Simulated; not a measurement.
# Ca16O16, PBE +U: a self-consistent calculation at fixed positions

Program: an electronic-structure code (development build), plane waves with its own PAW datasets. The cell is a crystal's, with a point defect. It was generated, and needn't be a real material.

## Input

Lengths are in Å, energies in eV and positions fractional. Keys for the starting density, mixing and convergence are left out.

```yaml
crystal:
  lattice:
    - [-4.78388515, 4.78388515, 4.78388515]
    - [4.78388515, -4.78388515, 4.78388515]
    - [4.78388515, 4.78388515, -4.78388515]
  atoms:
    - { symbol: Ca, position: [0.991173725, 0.991173725, 0.0] }
    - { symbol: Ca, position: [0.991173725, 0.25, 0.741173725] }
    - { symbol: Ca, position: [0.0, 0.5, 0.5] }
    - { symbol: Ca, position: [0.0, 0.75, 0.25] }
    - { symbol: Ca, position: [0.25, 0.991173725, 0.741173725] }
    - { symbol: Ca, position: [0.25, 0.25, 0.5] }
    - { symbol: Ca, position: [0.25, 0.508826275, 0.258826275] }
    - { symbol: Ca, position: [0.25, 0.75, 0.0] }
    - { symbol: Ca, position: [0.5, 0.0, 0.5] }
    - { symbol: Ca, position: [0.508826275, 0.25, 0.258826275] }
    - { symbol: Ca, position: [0.508826275, 0.508826275, 0.0] }
    - { symbol: Ca, position: [0.5, 0.75, 0.75] }
    - { symbol: Ca, position: [0.75, 0.0, 0.25] }
    - { symbol: Ca, position: [0.75, 0.25, 0.0] }
    - { symbol: Ca, position: [0.75, 0.5, 0.75] }
    - { symbol: Ca, position: [0.75, 0.75, 0.5] }
    - { symbol: O, position: [0.5, 0.5, 0.5] }
    - { symbol: O, position: [0.5, 0.75, 0.25] }
    - { symbol: O, position: [0.5, 0.0, 0.0] }
    - { symbol: O, position: [0.5, 0.25, 0.75] }
    - { symbol: O, position: [0.75, 0.5, 0.25] }
    - { symbol: O, position: [0.75, 0.75, 0.0] }
    - { symbol: O, position: [0.75, 0.0, 0.75] }
    - { symbol: O, position: [0.75, 0.25, 0.5] }
    - { symbol: O, position: [0.0, 0.5, 0.0] }
    - { symbol: O, position: [0.0, 0.75, 0.75] }
    - { symbol: O, position: [0.0, 0.0, 0.5] }
    - { symbol: O, position: [0.0, 0.25, 0.25] }
    - { symbol: O, position: [0.25, 0.5, 0.75] }
    - { symbol: O, position: [0.25, 0.75, 0.5] }
    - { symbol: O, position: [0.25, 0.0, 0.25] }
    - { symbol: O, position: [0.25, 0.25, 0.0], spin: 1.0 }
kpoints:
  mp_grid: { grid: [3, 3, 3], shift: [0.0, 0.0, 0.0] }
magnetization:
  spin_polarized: true
scf:
  occupations: { method: gaussian, width: 0.0118 }
hamiltonian:
  pseudopotentials: { kind: paw }
  xc: pbe
  hubbard:
    projectors: all-electron-ortho-atomic
    sites: [{ species: O, l: p, u_eff: 5.16 }]
basis:
  ecutwfc: 420
total_charge: 1
```

## Result

- Free energy: -38191.5360 eV per cell, -1193.4855 eV per atom (its zero depends on the PAW datasets)
- Energy extrapolated to zero smearing: -38191.5360 eV per cell
- Valence electrons: 255
- k-points at the start of the run: 14 (the crystal's symmetry wasn't imposed)
- Spin: collinear

Electrons near each atom are the smooth valence density's integral over a sphere (radii in Å: Ca 1.40, O 0.95). The spheres may overlap, only waves up to 11 Å⁻¹ are summed, and the values aren't ionic charges. The spin moments are the program's own, from other spheres that don't overlap.

| Atom | Electrons | Spin moment, μB |
|---|---|---|
| Ca 1 | 8.63 | 0.00 |
| Ca 2 | 8.63 | 0.00 |
| Ca 3 | 8.63 | 0.00 |
| Ca 4 | 8.63 | 0.00 |
| Ca 5 | 8.63 | 0.00 |
| Ca 6 | 8.63 | 0.00 |
| Ca 7 | 8.63 | 0.00 |
| Ca 8 | 8.63 | 0.00 |
| Ca 9 | 8.63 | 0.00 |
| Ca 10 | 8.63 | 0.00 |
| Ca 11 | 8.63 | 0.00 |
| Ca 12 | 8.63 | 0.00 |
| Ca 13 | 8.63 | 0.00 |
| Ca 14 | 8.63 | 0.00 |
| Ca 15 | 8.63 | 0.00 |
| Ca 16 | 8.63 | 0.00 |
| O 17 | 5.74 | 0.00 |
| O 18 | 5.74 | 0.01 |
| O 19 | 5.74 | 0.01 |
| O 20 | 5.74 | 0.00 |
| O 21 | 5.74 | 0.00 |
| O 22 | 5.76 | 0.01 |
| O 23 | 5.74 | 0.00 |
| O 24 | 5.76 | 0.01 |
| O 25 | 5.74 | 0.01 |
| O 26 | 5.74 | 0.01 |
| O 27 | 5.74 | 0.00 |
| O 28 | 5.74 | 0.00 |
| O 29 | 5.74 | 0.01 |
| O 30 | 5.76 | 0.01 |
| O 31 | 5.74 | 0.01 |
| O 32 | 5.48 | 0.85 |

Long-wave Fourier components of the smooth valence density, as its integral over the cell times exp(-iG·r), in electrons:

| h k l | d, Å | Re | Im |
|---|---|---|---|
| 0 0 1 | 6.765 | -2.19 | 0.00 |
| 0 1 0 | 6.765 | 0.00 | 2.15 |
| 0 1 -1 | 6.765 | 0.00 | 2.15 |
| 1 0 0 | 6.765 | 0.00 | 2.19 |
| 1 0 -1 | 6.765 | 0.00 | 2.19 |
| 1 -1 0 | 6.765 | -2.15 | 0.00 |
| 1 1 -1 | 4.784 | 0.34 | 0.00 |
| 1 -1 1 | 4.784 | -0.34 | 0.00 |
| 1 -1 -1 | 4.784 | -0.34 | 0.00 |
| 0 1 1 | 3.906 | 0.00 | 1.77 |
| 0 1 -2 | 3.906 | 0.00 | 1.77 |
| 0 2 -1 | 3.906 | 1.64 | 0.00 |
| 1 0 1 | 3.906 | 0.00 | 1.79 |
| 1 0 -2 | 3.906 | 0.00 | 1.79 |

This state isn't known to be the ground state.
